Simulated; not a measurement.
# Nd4Rh8, PBE: a self-consistent calculation at fixed positions

Program: an electronic-structure code (development build), plane waves with its own PAW datasets. The cell is a slab in vacuum. It was generated, and needn't be a real material.

## Input

Lengths are in Å, energies in eV and positions fractional. Keys for the starting density, mixing and convergence are left out.

```yaml
crystal:
  lattice:
    - [5.456849, 0.0, 0.0]
    - [2.880526, 4.924059, 0.0]
    - [0.0, 0.0, 18.237786]
  atoms:
    - { symbol: Nd, position: [0.068315, 0.080656, 0.043166] }
    - { symbol: Nd, position: [0.436294, 0.422795, 0.279634] }
    - { symbol: Nd, position: [0.425221, 0.397192, 0.105711] }
    - { symbol: Nd, position: [0.778506, 0.755666, 0.349583] }
    - { symbol: Rh, position: [0.899646, 0.930341, 0.192605] }
    - { symbol: Rh, position: [0.280377, 0.271258, 0.43132] }
    - { symbol: Rh, position: [0.733088, 0.746061, 0.078574] }
    - { symbol: Rh, position: [0.107584, 0.100179, 0.312182] }
    - { symbol: Rh, position: [0.908198, 0.423755, 0.195241] }
    - { symbol: Rh, position: [0.300719, 0.774975, 0.426544] }
    - { symbol: Rh, position: [0.437075, 0.894436, 0.189273] }
    - { symbol: Rh, position: [0.789969, 0.273401, 0.429047] }
kpoints:
  mp_grid: { grid: [4, 4, 1], shift: [0.5, 0.5, 0.0] }
magnetization:
  spin_polarized: false
scf:
  occupations: { method: fermi_dirac }
  lower_state_search: "off"
hamiltonian:
  pseudopotentials: { kind: paw }
  xc: pbe
basis:
  ecutwfc: 420
```

## Result

- Free energy: -80542.2680 eV per cell, -6711.8557 eV per atom (its zero depends on the PAW datasets)
- Energy extrapolated to zero smearing: -80541.0575 eV per cell
- Valence electrons: 192
- k-points at the start of the run: 8
- Spin: not polarised

Electrons near each atom are the smooth valence density's integral over a sphere (radii in Å: Nd 1.40, Rh 1.40). The spheres may overlap, only waves up to 11 Å⁻¹ are summed, and the values aren't ionic charges.

| Atom | Electrons |
|---|---|
| Nd 1 | 11.53 |
| Nd 2 | 11.57 |
| Nd 3 | 11.59 |
| Nd 4 | 11.52 |
| Rh 5 | 16.20 |
| Rh 6 | 16.04 |
| Rh 7 | 16.20 |
| Rh 8 | 16.21 |
| Rh 9 | 16.23 |
| Rh 10 | 16.07 |
| Rh 11 | 16.29 |
| Rh 12 | 16.08 |

Long-wave Fourier components of the smooth valence density, as the integral over the cell of the density times exp(-iG·r), in electrons:

| h k l | d, Å | Re | Im |
|---|---|---|---|
| 0 0 1 | 18.238 | -5.89 | -129 |
| 0 0 2 | 9.119 | -10.4 | 1.15 |
| 0 0 3 | 6.079 | -15.3 | -44.5 |
| 0 1 0 | 4.924 | 12.8 | -5.51 |
| 1 1 0 | 4.835 | 1.57 | -24.1 |
| 0 1 1 | 4.754 | 4.15 | 7.99 |
| 0 1 -1 | 4.754 | 5.53 | 26.2 |
| 1 0 0 | 4.710 | 8.64 | -0.33 |
| 1 1 1 | 4.674 | -28.7 | 4.01 |
| 1 1 -1 | 4.674 | 2.06 | 0.97 |
| 1 0 1 | 4.561 | 5.81 | 11.8 |
| 1 0 -1 | 4.561 | 0.32 | 25.5 |
| 0 0 4 | 4.559 | -14.1 | 29.2 |
| 0 1 2 | 4.333 | 13.3 | -6.24 |

This state isn't known to be the ground state. Spin polarisation was switched off, and a magnetic state may lie much lower.
